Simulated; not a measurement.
# P4Zn4K4, a composed functional: a self-consistent calculation at fixed positions

Program: an electronic-structure code (development build), plane waves with its own PAW datasets. The cell is a slab in vacuum. It was generated, and needn't be a real material.

## Input

Lengths are in Å, energies in eV and positions fractional. Keys for the starting density, mixing and convergence are left out.

```yaml
crystal:
  lattice:
    - [10.231192, 0.0, 0.0]
    - [-0.011587, -4.126199, 0.0]
    - [0.0, 0.0, 17.583532]
  atoms:
    - { symbol: P, position: [0.239095, 0.549052, 0.02337] }
    - { symbol: P, position: [0.232429, 0.094955, 0.246505] }
    - { symbol: P, position: [0.76512, 0.090094, 0.109455] }
    - { symbol: P, position: [0.775884, 0.551963, 0.316415] }
    - { symbol: Zn, position: [0.75265, 0.5623, 0.029197] }
    - { symbol: Zn, position: [0.755228, 0.067641, 0.232541] }
    - { symbol: Zn, position: [0.241442, 0.084715, 0.100573] }
    - { symbol: Zn, position: [0.257568, 0.555476, 0.300084] }
    - { symbol: K, position: [0.997393, 0.59829, 0.175734] }
    - { symbol: K, position: [0.999612, 0.051109, 0.3733] }
    - { symbol: K, position: [0.496751, 0.647335, 0.173325] }
    - { symbol: K, position: [0.500559, 0.096409, 0.377179] }
kpoints:
  mp_grid: { grid: [2, 4, 1], shift: [0.0, 0.0, 0.0] }
magnetization:
  spin_polarized: false
scf:
  occupations: { method: fermi_dirac, width: 0.0282 }
  lower_state_search: "off"
hamiltonian:
  pseudopotentials: { kind: paw }
  xc: { exchange: { rpbe: 0.71, rpw86: 0.29 }, correlation: pbe }
basis:
  ecutwfc: 420
```

## Result

- Free energy: -22556.9214 eV per cell, -1879.7434 eV per atom (its zero depends on the PAW datasets)
- Energy extrapolated to zero smearing: -22556.9047 eV per cell
- Valence electrons: 104
- k-points at the start of the run: 6
- Spin: not polarised

Electrons near each atom are the smooth valence density's integral over a sphere (radii in Å: P 1.39, Zn 1.40, K 1.40). The spheres may overlap, only waves up to 11 Å⁻¹ are summed, and the values aren't ionic charges.

| Atom | Electrons |
|---|---|
| P 1 | 4.15 |
| P 2 | 4.60 |
| P 3 | 4.52 |
| P 4 | 4.30 |
| Zn 5 | 10.95 |
| Zn 6 | 11.38 |
| Zn 7 | 11.17 |
| Zn 8 | 11.39 |
| K 9 | 7.85 |
| K 10 | 7.84 |
| K 11 | 7.83 |
| K 12 | 7.81 |

Long-wave Fourier components of the smooth valence density, as its integral over the cell times exp(-iG·r), in electrons:

| h k l | d, Å | Re | Im |
|---|---|---|---|
| 0 0 1 | 17.584 | 21.4 | -73.4 |
| 1 0 0 | 10.231 | 2.74 | -0.05 |
| 1 0 1 | 8.843 | -0.91 | 1.60 |
| 1 0 -1 | 8.843 | 3.45 | 5.57 |
| 0 0 2 | 8.792 | -18.3 | -10.1 |
| 1 0 2 | 6.668 | 1.17 | 2.27 |
| 1 0 -2 | 6.668 | -2.65 | 4.02 |
| 0 0 3 | 5.861 | 12.3 | -7.65 |
| 2 0 0 | 5.116 | -27.8 | 2.03 |
| 1 0 3 | 5.086 | -3.41 | -0.62 |
| 1 0 -3 | 5.086 | 4.30 | -1.20 |
| 2 0 1 | 4.912 | -22.1 | 14.3 |
| 2 0 -1 | 4.912 | -26.3 | -16.3 |
| 2 0 2 | 4.422 | -1.81 | 11.6 |

This state isn't known to be the ground state.
